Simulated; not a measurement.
# Ti4C2S2, r2SCAN: a self-consistent calculation at fixed positions

Program: an electronic-structure code (development build), plane waves with its own PAW datasets. The cell is strained, with displaced atoms. It was generated, and needn't be a real material.

## Input

Lengths are in Å, energies in eV and positions fractional. Keys for the starting density, mixing and convergence are left out.

```yaml
crystal:
  lattice:
    - [1.601752, 2.810292, 0.066993]
    - [-1.682478, 2.856899, 0.107654]
    - [-0.14187, 0.351813, 11.761251]
  atoms:
    - { symbol: Ti, position: [0.327233, 0.334943, 0.098939] }
    - { symbol: Ti, position: [0.690991, 0.641021, 0.601418] }
    - { symbol: Ti, position: [0.321404, 0.325756, 0.399639] }
    - { symbol: Ti, position: [0.666157, 0.681401, 0.900966] }
    - { symbol: C, position: [0.984552, 0.987682, 0.00249] }
    - { symbol: C, position: [0.012489, 0.979419, 0.501505] }
    - { symbol: S, position: [0.665614, 0.663468, 0.25078] }
    - { symbol: S, position: [0.34148, 0.319158, 0.750196] }
kpoints:
  mp_grid: { grid: [6, 6, 2], shift: [0.0, 0.0, 0.0] }
magnetization:
  spin_polarized: true
scf:
  occupations: { method: gaussian, width: 0.1337 }
hamiltonian:
  pseudopotentials: { kind: paw }
  xc: r2scan
basis:
  ecutwfc: 500
```

## Result

- Free energy: -12343.1438 eV per cell, -1542.8930 eV per atom (its zero depends on the PAW datasets)
- Energy extrapolated to zero smearing: -12343.1363 eV per cell
- Valence electrons: 68
- k-points at the start of the run: 40
- Spin: collinear, with every site's spin moment under 0.01 μB

Electrons near each atom are the smooth valence density's integral over a sphere (radii in Å: Ti 1.40, C 1.06, S 1.32). The spheres may overlap, only waves up to 11 Å⁻¹ are summed, and the values aren't ionic charges.

| Atom | Electrons |
|---|---|
| Ti 1 | 11.06 |
| Ti 2 | 11.04 |
| Ti 3 | 11.02 |
| Ti 4 | 11.02 |
| C 5 | 3.84 |
| C 6 | 3.82 |
| S 7 | 5.54 |
| S 8 | 5.55 |

Long-wave Fourier components of the smooth valence density, as its integral over the cell times exp(-iG·r), in electrons:

| h k l | d, Å | Re | Im |
|---|---|---|---|
| 0 0 1 | 11.742 | 0.14 | 0.04 |
| 0 0 2 | 5.871 | 10.2 | -0.15 |
| 0 0 3 | 3.914 | 0.64 | -0.11 |
| 0 0 4 | 2.936 | -13.0 | -0.17 |
| 0 1 0 | 2.874 | -11.8 | -0.11 |
| 1 1 0 | 2.829 | -13.0 | 0.18 |
| 0 1 1 | 2.825 | -8.81 | 0.65 |
| 1 0 0 | 2.806 | -10.0 | 0.17 |
| 1 1 1 | 2.789 | 9.27 | 0.93 |
| 0 1 -1 | 2.759 | 10.5 | 0.93 |
| 1 0 1 | 2.736 | -11.3 | 0.14 |
| 1 0 -1 | 2.723 | 9.30 | 0.09 |
| 1 1 -1 | 2.713 | -9.37 | 0.77 |
| 0 1 2 | 2.635 | 1.40 | 1.90 |

This state isn't known to be the ground state.
